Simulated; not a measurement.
# Mn4Te4Ni4S4, revPBE: a self-consistent calculation at fixed positions

Program: an electronic-structure code (development build), plane waves with its own PAW datasets. The cell is a known structure type with other elements put in, then strained and with its atoms displaced. It was generated, and needn't be a real material.

## Input

Lengths are in Å, energies in eV and positions fractional. Keys for the starting density, mixing and convergence are left out.

```yaml
crystal:
  lattice:
    - [6.092957, -0.058396, -0.017273]
    - [-0.069846, 7.150053, -0.072831]
    - [-0.635678, -0.06382, 6.97252]
  atoms:
    - { symbol: Mn, position: [0.355362, 0.035085, 0.219105] }
    - { symbol: Mn, position: [0.667788, 0.55031, 0.27861] }
    - { symbol: Mn, position: [0.651902, 0.977786, 0.772693] }
    - { symbol: Mn, position: [0.335305, 0.473356, 0.718627] }
    - { symbol: Te, position: [0.127759, 0.397633, 0.279086] }
    - { symbol: Te, position: [0.859527, 0.901426, 0.214826] }
    - { symbol: Te, position: [0.874845, 0.60287, 0.720391] }
    - { symbol: Te, position: [0.13554, 0.09531, 0.782535] }
    - { symbol: Ni, position: [0.067015, 0.672286, 0.03963] }
    - { symbol: Ni, position: [0.934551, 0.154073, 0.43494] }
    - { symbol: Ni, position: [0.951853, 0.334723, 0.969781] }
    - { symbol: Ni, position: [0.06322, 0.83956, 0.54998] }
    - { symbol: S, position: [0.603132, 0.253997, 0.016478] }
    - { symbol: S, position: [0.403859, 0.772922, 0.492204] }
    - { symbol: S, position: [0.410043, 0.70848, 0.021037] }
    - { symbol: S, position: [0.581372, 0.225381, 0.494965] }
kpoints:
  mp_grid: { grid: [3, 3, 3], shift: [0.0, 0.0, 0.5] }
magnetization:
  spin_polarized: false
scf:
  occupations: { method: fermi_dirac }
  lower_state_search: "off"
hamiltonian:
  pseudopotentials: { kind: paw }
  xc: revpbe
basis:
  ecutwfc: 420
```

## Result

- Free energy: -70537.9221 eV per cell, -4408.6201 eV per atom (its zero depends on the PAW datasets)
- Energy extrapolated to zero smearing: -70537.4220 eV per cell
- Valence electrons: 220
- k-points at the start of the run: 14
- Spin: not polarised

Electrons near each atom are the smooth valence density's integral over a sphere (radii in Å: Mn 1.40, Te 1.40, Ni 1.38, S 1.32). The spheres may overlap, only waves up to 11 Å⁻¹ are summed, and the values aren't ionic charges.

| Atom | Electrons |
|---|---|
| Mn 1 | 13.97 |
| Mn 2 | 13.96 |
| Mn 3 | 13.91 |
| Mn 4 | 13.89 |
| Te 5 | 14.19 |
| Te 6 | 14.19 |
| Te 7 | 14.15 |
| Te 8 | 14.13 |
| Ni 9 | 17.96 |
| Ni 10 | 17.86 |
| Ni 11 | 17.87 |
| Ni 12 | 17.91 |
| S 13 | 5.22 |
| S 14 | 5.24 |
| S 15 | 5.32 |
| S 16 | 5.20 |

Long-wave Fourier components of the smooth valence density, as its integral over the cell times exp(-iG·r), in electrons:

| h k l | d, Å | Re | Im |
|---|---|---|---|
| 0 1 0 | 7.148 | 3.18 | 1.74 |
| 0 0 1 | 6.970 | 1.57 | -3.99 |
| 1 0 0 | 6.065 | 52.7 | -1.07 |
| 0 1 -1 | 5.042 | -14.9 | -0.81 |
| 0 1 1 | 4.940 | -19.9 | -1.69 |
| 1 0 -1 | 4.804 | -2.47 | -0.91 |
| 1 -1 0 | 4.674 | -0.76 | 2.29 |
| 1 1 0 | 4.577 | -2.71 | 2.58 |
| 1 0 1 | 4.376 | 6.24 | -1.32 |
| 1 -1 -1 | 3.992 | -22.5 | 2.05 |
| 1 1 -1 | 3.982 | -13.3 | -1.66 |
| 1 -1 1 | 3.780 | -28.8 | 0.76 |
| 1 1 1 | 3.687 | -37.2 | 0.30 |
| 0 2 0 | 3.574 | 15.0 | -6.01 |

This state isn't known to be the ground state.
